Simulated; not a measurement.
# Pd2F6, LDA +U: a self-consistent calculation at fixed positions

Program: an electronic-structure code (development build), plane waves with its own PAW datasets. The cell is a known structure type with other elements put in, at an estimated volume. It was generated, and needn't be a real material.

## Input

Lengths are in Å, energies in eV and positions fractional. Keys for the starting density, mixing and convergence are left out.

```yaml
crystal:
  lattice:
    - [0.0, -2.845589, 4.178811]
    - [2.321529, -1.645553, -4.178811]
    - [3.18343, 1.645553, 4.178811]
  atoms:
    - { symbol: Pd, position: [0.0, 0.0, 0.0], spin: 1.0 }
    - { symbol: Pd, position: [0.5, 0.5, 0.5], spin: 1.0 }
    - { symbol: F, position: [0.4, 0.9, 0.75] }
    - { symbol: F, position: [0.1, 0.25, 0.75] }
    - { symbol: F, position: [0.75, 0.6, 0.75] }
    - { symbol: F, position: [0.6, 0.1, 0.25] }
    - { symbol: F, position: [0.9, 0.75, 0.25] }
    - { symbol: F, position: [0.25, 0.4, 0.25] }
kpoints:
  mp_grid: { grid: [4, 4, 4], shift: [0.0, 0.0, 0.0] }
magnetization:
  spin_polarized: true
scf:
  occupations: { method: fermi_dirac, width: 0.0127 }
hamiltonian:
  pseudopotentials: { kind: paw }
  xc: lda
  hubbard:
    projectors: all-electron-ortho-atomic
    sites: [{ species: Pd, l: d, u_eff: 1.65 }]
    double_counting: amf
basis:
  ecutwfc: 420
```

## Result

- Free energy: -18445.3858 eV per cell, -2305.6732 eV per atom (its zero depends on the PAW datasets)
- Energy extrapolated to zero smearing: -18445.3845 eV per cell
- Valence electrons: 78
- k-points at the start of the run: 13
- Spin: collinear
- Total spin moment of the cell: about 0.3 μB

Electrons near each atom are the smooth valence density's integral over a sphere (radii in Å: Pd 1.40, F 0.96). The spheres may overlap, only waves up to 11 Å⁻¹ are summed, and the values aren't ionic charges. The spin moments are the program's own, from other spheres that don't overlap.

| Atom | Electrons | Spin moment, μB |
|---|---|---|
| Pd 1 | 17.43 | 0.11 |
| Pd 2 | 17.43 | 0.11 |
| F 3 | 6.65 | 0.01 |
| F 4 | 6.65 | 0.01 |
| F 5 | 6.65 | 0.01 |
| F 6 | 6.65 | 0.01 |
| F 7 | 6.65 | 0.01 |
| F 8 | 6.65 | 0.01 |

Long-wave Fourier components of the smooth valence density, as the integral over the cell of the density times exp(-iG·r), in electrons:

| h k l | d, Å | Re | Im |
|---|---|---|---|
| 1 0 1 | 3.712 | 28.1 | 0.00 |
| 0 1 -1 | 3.712 | 28.1 | 0.00 |
| 1 -1 0 | 3.712 | 28.1 | 0.00 |
| 1 0 -1 | 2.734 | 19.3 | 0.00 |
| 0 1 1 | 2.734 | 19.3 | 0.00 |
| 1 -1 2 | 2.734 | 19.3 | 0.00 |
| 1 1 0 | 2.528 | 5.28 | 0.00 |
| 2 -1 1 | 2.528 | 5.28 | 0.00 |
| 1 -2 1 | 2.528 | 5.28 | 0.00 |
| 0 0 2 | 2.334 | -9.21 | 0.00 |
| 1 1 1 | 2.223 | 22.4 | 0.00 |
| 1 1 -1 | 2.223 | -22.4 | 0.00 |
| 2 -1 2 | 2.223 | -22.4 | 0.00 |
| 1 -2 2 | 2.223 | 22.4 | 0.00 |

This state isn't known to be the ground state.
